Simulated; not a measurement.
# SnMo2, r2SCAN: a self-consistent calculation at fixed positions

Program: an electronic-structure code (development build), plane waves with its own PAW datasets. The system is an isolated atom, molecule or cluster in a periodic box.

## Input

Lengths are in Å, energies in eV and positions fractional. Keys for the starting density, mixing and convergence are left out.

```yaml
crystal:
  lattice:
    - [13.995673, 0.0, 0.0]
    - [0.0, 13.229963, 0.0]
    - [0.0, 0.0, 12.595074]
  atoms:
    - { symbol: Sn, position: [0.544839991, 0.584552599, 0.505805305] }
    - { symbol: Mo, position: [0.607281932, 0.415447401, 0.43638916], spin: 2 }
    - { symbol: Mo, position: [0.392718068, 0.497921955, 0.56361084], spin: 2 }
kpoints:
  mp_grid: { grid: [1, 1, 1], shift: [0.0, 0.0, 0.0] }
magnetization:
  spin_polarized: true
scf:
  occupations: { method: fermi_dirac }
hamiltonian:
  pseudopotentials: { kind: paw }
  xc: r2scan
basis:
  ecutwfc: 500
```

## Result

- Free energy: -15961.9486 eV per cell, -5320.6495 eV per atom (its zero depends on the PAW datasets)
- Energy extrapolated to zero smearing: -15961.8904 eV per cell
- Valence electrons: 42
- k-points at the start of the run: 1
- Spin: collinear
- Total spin moment of the cell: about 8.2 μB

Electrons near each atom are the smooth valence density's integral over a sphere (radii in Å: Sn 1.40, Mo 1.40). The spheres may overlap, only waves up to 11 Å⁻¹ are summed, and the values aren't ionic charges. The spin moments are the program's own, from other spheres that don't overlap.

| Atom | Electrons | Spin moment, μB |
|---|---|---|
| Sn 1 | 12.39 | -0.19 |
| Mo 2 | 12.33 | 2.95 |
| Mo 3 | 12.34 | 2.87 |

Long-wave Fourier components of the smooth valence density, as its integral over the cell times exp(-iG·r), in electrons:

| h k l | d, Å | Re | Im |
|---|---|---|---|
| 1 0 0 | 13.996 | -34.4 | 3.84 |
| 0 1 0 | 13.230 | -36.8 | 0.04 |
| 0 0 1 | 12.595 | -38.3 | 0.50 |
| 1 1 0 | 9.614 | 32.0 | -3.32 |
| 1 -1 0 | 9.614 | 28.0 | -0.91 |
| 1 0 1 | 9.362 | 37.5 | -4.16 |
| 1 0 -1 | 9.362 | 25.4 | -3.22 |
| 0 1 1 | 9.122 | 30.8 | -1.63 |
| 0 1 -1 | 9.122 | 36.2 | 0.54 |
| 1 1 1 | 7.642 | -32.5 | 2.96 |
| 1 1 -1 | 7.642 | -25.8 | 4.36 |
| 1 -1 1 | 7.642 | -33.3 | 3.07 |
| 1 -1 -1 | 7.642 | -18.2 | -1.94 |
| 2 0 0 | 6.998 | 16.3 | -6.70 |

This state isn't known to be the ground state.
